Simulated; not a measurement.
# Si2O6Li4, a composed functional: a self-consistent calculation at fixed positions

Program: an electronic-structure code (development build), plane waves with its own PAW datasets. The cell is a crystal's, with a point defect. It was generated, and needn't be a real material.

## Input

Lengths are in Å, energies in eV and positions fractional. Keys for the starting density, mixing and convergence are left out.

```yaml
crystal:
  lattice:
    - [0.137391, 5.560902, -0.025542]
    - [4.58843, -2.661268, -0.016117]
    - [0.028858, 0.022133, -4.829137]
  atoms:
    - { symbol: Si, position: [0.461874, 0.288777, 0.539503] }
    - { symbol: O, position: [0.535804, 0.711033, 0.046115] }
    - { symbol: O, position: [0.181413, 0.719172, 0.549515] }
    - { symbol: O, position: [0.822936, 0.276738, 0.046332] }
    - { symbol: O, position: [0.101468, 0.005995, 0.145147] }
    - { symbol: O, position: [0.903744, 0.99222, 0.646726] }
    - { symbol: Li, position: [0.483522, 0.329224, 0.002468] }
    - { symbol: Li, position: [0.522273, 0.692628, 0.487133] }
    - { symbol: Li, position: [0.159031, 0.672449, 0.996379] }
    - { symbol: Li, position: [0.831565, 0.316979, 0.503475] }
    - { symbol: Si, position: [0.155161, 0.99611, 0.467332] }
    - { symbol: O, position: [0.837593, 0.999885, 0.965461] }
kpoints:
  mp_grid: { grid: [4, 4, 4], shift: [0.0, 0.0, 0.0] }
magnetization:
  spin_polarized: false
scf:
  occupations: { method: fermi_dirac }
  lower_state_search: "off"
hamiltonian:
  pseudopotentials: { kind: paw }
  xc: { exchange: { rpw86: 0.44, pbe: 0.56 }, correlation: lyp }
basis:
  ecutwfc: 420
```

## Result

- Free energy: -5517.0895 eV per cell, -459.7575 eV per atom (its zero depends on the PAW datasets)
- Energy extrapolated to zero smearing: -5517.0180 eV per cell
- Valence electrons: 56
- k-points at the start of the run: 36
- Spin: not polarised

Electrons near each atom are the smooth valence density's integral over a sphere (radii in Å: Si 1.40, O 0.95, Li 1.40). The spheres may overlap, only waves up to 11 Å⁻¹ are summed, and the values aren't ionic charges.

| Atom | Electrons |
|---|---|
| Si 1 | 4.09 |
| O 2 | 5.51 |
| O 3 | 5.81 |
| O 4 | 5.54 |
| O 5 | 5.80 |
| O 6 | 5.82 |
| Li 7 | 3.47 |
| Li 8 | 3.40 |
| Li 9 | 3.13 |
| Li 10 | 3.33 |
| Si 11 | 7.44 |
| O 12 | 5.45 |

Long-wave Fourier components of the smooth valence density, as the integral over the cell of the density times exp(-iG·r), in electrons:

| h k l | d, Å | Re | Im |
|---|---|---|---|
| 1 0 0 | 4.879 | 7.33 | 2.80 |
| 0 0 1 | 4.829 | 5.36 | -0.28 |
| 1 -1 0 | 4.668 | 3.80 | 5.08 |
| 0 1 0 | 4.652 | 10.1 | 3.04 |
| 1 0 1 | 3.456 | -3.89 | 8.97 |
| 1 0 -1 | 3.409 | 1.11 | 5.50 |
| 0 1 1 | 3.370 | 0.59 | -2.49 |
| 1 -1 1 | 3.358 | 0.36 | 5.38 |
| 1 -1 -1 | 3.354 | 5.84 | 5.97 |
| 0 1 -1 | 3.331 | 3.28 | -4.14 |
| 2 -1 0 | 2.778 | -12.3 | 0.23 |
| 1 1 0 | 2.768 | 19.0 | -1.03 |
| 1 -2 0 | 2.652 | 15.8 | 0.60 |
| 2 0 0 | 2.439 | 1.23 | 0.88 |

This state isn't known to be the ground state.
